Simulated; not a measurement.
# Yb8Au8Sb8, r2SCAN: a self-consistent calculation at fixed positions

Program: an electronic-structure code (development build), plane waves with its own PAW datasets. The cell is strained, with displaced atoms. It was generated, and needn't be a real material.

## Input

Lengths are in Å, energies in eV and positions fractional. Keys for the starting density, mixing and convergence are left out.

```yaml
crystal:
  lattice:
    - [6.606575, 3.810014, -0.123262]
    - [-4.379843, 7.577523, -0.029774]
    - [4.300938, -0.076427, 7.902666]
  atoms:
    - { symbol: Yb, position: [0.370579, 0.318154, 0.252568] }
    - { symbol: Yb, position: [0.36468, 0.802713, 0.253801] }
    - { symbol: Yb, position: [0.881729, 0.065604, 0.251531] }
    - { symbol: Yb, position: [0.880304, 0.54962, 0.250599] }
    - { symbol: Yb, position: [0.112207, 0.447621, 0.77577] }
    - { symbol: Yb, position: [0.12501, 0.941538, 0.739852] }
    - { symbol: Yb, position: [0.622499, 0.190186, 0.759184] }
    - { symbol: Yb, position: [0.627115, 0.694668, 0.747625] }
    - { symbol: Au, position: [0.158074, 0.253172, 0.040429] }
    - { symbol: Au, position: [0.150746, 0.776239, 0.045482] }
    - { symbol: Au, position: [0.654194, 0.024351, 0.055723] }
    - { symbol: Au, position: [0.654253, 0.512891, 0.035509] }
    - { symbol: Au, position: [0.040773, 0.135653, 0.532542] }
    - { symbol: Au, position: [0.06767, 0.639155, 0.547725] }
    - { symbol: Au, position: [0.553386, 0.387489, 0.554406] }
    - { symbol: Au, position: [0.55171, 0.884538, 0.522887] }
    - { symbol: Sb, position: [0.419179, 0.138168, 0.506462] }
    - { symbol: Sb, position: [0.429049, 0.607833, 0.486844] }
    - { symbol: Sb, position: [0.940226, 0.366068, 0.468515] }
    - { symbol: Sb, position: [0.929951, 0.873728, 0.463953] }
    - { symbol: Sb, position: [0.357735, 0.496471, 0.969916] }
    - { symbol: Sb, position: [0.35043, 0.005968, 0.974601] }
    - { symbol: Sb, position: [0.848567, 0.249616, 0.986068] }
    - { symbol: Sb, position: [0.841699, 0.734796, 0.989398] }
kpoints:
  mp_grid: { grid: [3, 2, 3], shift: [0.0, 0.0, 0.5] }
magnetization:
  spin_polarized: false
scf:
  occupations: { method: fermi_dirac }
  lower_state_search: "off"
hamiltonian:
  pseudopotentials: { kind: paw }
  xc: r2scan
basis:
  ecutwfc: 500
```

## Result

- Free energy: -267764.9649 eV per cell, -11156.8735 eV per atom (its zero depends on the PAW datasets)
- Energy extrapolated to zero smearing: -267764.6873 eV per cell
- Valence electrons: 464
- k-points at the start of the run: 10
- Spin: not polarised

Electrons near each atom are the smooth valence density's integral over a sphere (radii in Å: Yb 1.40, Au 1.40, Sb 1.40). The spheres may overlap, only waves up to 11 Å⁻¹ are summed, and the values aren't ionic charges.

| Atom | Electrons |
|---|---|
| Yb 1 | 22.11 |
| Yb 2 | 22.08 |
| Yb 3 | 22.14 |
| Yb 4 | 22.11 |
| Yb 5 | 22.12 |
| Yb 6 | 22.08 |
| Yb 7 | 22.12 |
| Yb 8 | 22.08 |
| Au 9 | 18.24 |
| Au 10 | 18.14 |
| Au 11 | 18.11 |
| Au 12 | 18.27 |
| Au 13 | 18.24 |
| Au 14 | 18.12 |
| Au 15 | 18.27 |
| Au 16 | 18.15 |
| Sb 17 | 13.50 |
| Sb 18 | 13.52 |
| Sb 19 | 13.50 |
| Sb 20 | 13.46 |
| Sb 21 | 13.44 |
| Sb 22 | 13.52 |
| Sb 23 | 13.51 |
| Sb 24 | 13.48 |

Long-wave Fourier components of the smooth valence density, as the integral over the cell of the density times exp(-iG·r), in electrons:

| h k l | d, Å | Re | Im |
|---|---|---|---|
| 0 1 0 | 8.424 | -2.68 | -4.52 |
| 0 0 1 | 7.954 | 1.69 | -1.98 |
| 1 0 0 | 6.963 | 3.09 | -2.45 |
| 1 0 1 | 6.790 | 1.08 | -4.53 |
| 0 1 -1 | 6.773 | -3.39 | -1.30 |
| 1 1 0 | 5.682 | 6.15 | -1.13 |
| 1 -1 1 | 5.640 | 4.26 | -4.90 |
| 0 1 1 | 5.130 | -3.21 | -6.09 |
| 1 -1 0 | 5.099 | 0.69 | -1.12 |
| 1 1 1 | 4.992 | -7.17 | -3.68 |
| 1 0 -1 | 4.420 | -0.15 | 8.95 |
| 1 1 -1 | 4.327 | -3.95 | 1.69 |
| 1 0 2 | 4.289 | -1.70 | 5.11 |
| 0 2 -1 | 4.227 | -3.81 | -4.77 |

This state isn't known to be the ground state.
